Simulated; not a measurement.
# Mn2Lu4Se8, a composed functional: a self-consistent calculation at fixed positions

Program: an electronic-structure code (development build), plane waves with its own PAW datasets. The cell is a known structure type with other elements put in, at an estimated volume. It was generated, and needn't be a real material.

## Input

Lengths are in Å, energies in eV and positions fractional. Keys for the starting density, mixing and convergence are left out.

```yaml
crystal:
  lattice:
    - [0.0, 5.709772, 5.709772]
    - [5.709772, 0.0, 5.709772]
    - [5.709772, 5.709772, 0.0]
  atoms:
    - { symbol: Mn, position: [0.0, 0.0, 0.0] }
    - { symbol: Mn, position: [0.25, 0.25, 0.25] }
    - { symbol: Lu, position: [0.625, 0.625, 0.625] }
    - { symbol: Lu, position: [0.125, 0.625, 0.625] }
    - { symbol: Lu, position: [0.625, 0.625, 0.125] }
    - { symbol: Lu, position: [0.625, 0.125, 0.625] }
    - { symbol: Se, position: [0.373, 0.373, 0.373] }
    - { symbol: Se, position: [0.369, 0.877, 0.877] }
    - { symbol: Se, position: [0.373, 0.373, 0.881] }
    - { symbol: Se, position: [0.877, 0.369, 0.877] }
    - { symbol: Se, position: [0.881, 0.373, 0.373] }
    - { symbol: Se, position: [0.877, 0.877, 0.877] }
    - { symbol: Se, position: [0.373, 0.881, 0.373] }
    - { symbol: Se, position: [0.877, 0.877, 0.369] }
kpoints:
  mp_grid: { grid: [3, 3, 3], shift: [0.0, 0.0, 0.0] }
magnetization:
  spin_polarized: false
scf:
  occupations: { method: fermi_dirac }
  lower_state_search: "off"
hamiltonian:
  pseudopotentials: { kind: paw }
  xc: { exchange: r2scan, correlation: pbe }
basis:
  ecutwfc: 500
```

## Result

- Free energy: -110611.6354 eV per cell, -7900.8311 eV per atom (its zero depends on the PAW datasets)
- Energy extrapolated to zero smearing: -110611.4695 eV per cell
- Valence electrons: 258
- k-points at the start of the run: 4
- Spin: not polarised

Electrons near each atom are the smooth valence density's integral over a sphere (radii in Å: Mn 1.40, Lu 1.40, Se 1.40). The spheres may overlap, only waves up to 11 Å⁻¹ are summed, and the values aren't ionic charges.

| Atom | Electrons |
|---|---|
| Mn 1 | 14.30 |
| Mn 2 | 14.30 |
| Lu 3 | 22.63 |
| Lu 4 | 22.63 |
| Lu 5 | 22.63 |
| Lu 6 | 22.63 |
| Se 7 | 15.16 |
| Se 8 | 15.16 |
| Se 9 | 15.16 |
| Se 10 | 15.16 |
| Se 11 | 15.16 |
| Se 12 | 15.16 |
| Se 13 | 15.16 |
| Se 14 | 15.16 |

Long-wave Fourier components of the smooth valence density, as its integral over the cell times exp(-iG·r), in electrons:

| h k l | d, Å | Re | Im |
|---|---|---|---|
| 0 0 1 | 6.593 | -16.7 | 16.7 |
| 0 1 0 | 6.593 | -16.7 | 16.7 |
| 1 0 0 | 6.593 | -16.7 | 16.7 |
| 1 1 1 | 6.593 | -16.7 | -16.7 |
| 0 1 -1 | 4.037 | 23.7 | 0.00 |
| 1 0 -1 | 4.037 | 23.7 | 0.00 |
| 1 1 2 | 4.037 | 23.7 | 0.00 |
| 1 -1 0 | 4.037 | 23.7 | 0.00 |
| 1 2 1 | 4.037 | 23.7 | 0.00 |
| 2 1 1 | 4.037 | 23.7 | 0.00 |
| 0 1 2 | 3.443 | 37.6 | 37.6 |
| 0 2 1 | 3.443 | 37.6 | 37.6 |
| 1 0 2 | 3.443 | 37.6 | 37.6 |
| 1 1 -1 | 3.443 | 37.6 | -37.6 |

This state isn't known to be the ground state.
